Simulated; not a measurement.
# F6Ga2In2, revPBE with spin-orbit coupling: a self-consistent calculation at fixed positions

Program: an electronic-structure code (development build), plane waves with its own PAW datasets. The cell is a known structure type with other elements put in, at an estimated volume. It was generated, and needn't be a real material.

## Input

Lengths are in Å, energies in eV and positions fractional. Keys for the starting density, mixing and convergence are left out.

```yaml
crystal:
  lattice:
    - [1.712958, 2.966926, 0.0]
    - [-1.712958, 2.966926, 0.0]
    - [0.0, 0.0, 12.460603]
  atoms:
    - { symbol: F, position: [0.3333, 0.3334, 0.0861] }
    - { symbol: F, position: [0.6666, 0.6667, 0.5861] }
    - { symbol: F, position: [0.3333, 0.3334, 0.4139] }
    - { symbol: F, position: [0.6667, 0.6667, 0.9139] }
    - { symbol: F, position: [0.0, 0.0, 0.25] }
    - { symbol: F, position: [0.0, 0.0, 0.75] }
    - { symbol: Ga, position: [0.3333, 0.3334, 0.25] }
    - { symbol: Ga, position: [0.6666, 0.6667, 0.75] }
    - { symbol: In, position: [0.0, 0.0, 0.0] }
    - { symbol: In, position: [0.0, 0.0, 0.5] }
kpoints:
  mp_grid: { grid: [6, 6, 2], shift: [0.0, 0.0, 0.0] }
magnetization:
  noncollinear: true
  spin_orbit: true
scf:
  occupations: { method: cold, width: 0.0128 }
hamiltonian:
  pseudopotentials: { kind: paw_fr }
  xc: revpbe
basis:
  ecutwfc: 420
```

## Result

- Free energy: -23639.1000 eV per cell, -2363.9100 eV per atom (its zero depends on the PAW datasets)
- Energy extrapolated to zero smearing: -23639.0998 eV per cell
- Valence electrons: 94
- k-points at the start of the run: 40
- Spin: spinor wavefunctions, with every site's spin moment under 0.01 μB

Electrons near each atom are the smooth valence density's integral over a sphere (radii in Å: F 0.96, Ga 1.40, In 1.40). The spheres may overlap, only waves up to 11 Å⁻¹ are summed, and the values aren't ionic charges.

| Atom | Electrons |
|---|---|
| F 1 | 6.77 |
| F 2 | 6.77 |
| F 3 | 6.77 |
| F 4 | 6.77 |
| F 5 | 6.78 |
| F 6 | 6.78 |
| Ga 7 | 12.42 |
| Ga 8 | 12.42 |
| In 9 | 11.59 |
| In 10 | 11.60 |

Long-wave Fourier components of the smooth valence density, as its integral over the cell times exp(-iG·r), in electrons:

| h k l | d, Å | Re | Im |
|---|---|---|---|
| 0 0 2 | 6.230 | -1.76 | 0.00 |
| 0 0 4 | 3.115 | 32.7 | 0.00 |
| 0 1 0 | 2.967 | 5.97 | 0.01 |
| 1 0 0 | 2.967 | 5.98 | 0.00 |
| 1 1 0 | 2.967 | 5.98 | 0.00 |
| 0 1 1 | 2.886 | -24.9 | 0.01 |
| 0 1 -1 | 2.886 | 24.9 | -0.01 |
| 1 0 1 | 2.886 | -24.9 | 0.00 |
| 1 0 -1 | 2.886 | 24.9 | 0.01 |
| 1 1 1 | 2.886 | 24.9 | 0.00 |
| 1 1 -1 | 2.886 | -24.9 | 0.00 |
| 0 1 2 | 2.679 | 7.18 | 0.00 |
| 0 1 -2 | 2.679 | 7.18 | 0.00 |
| 1 0 2 | 2.679 | 7.18 | 0.00 |

This state isn't known to be the ground state.
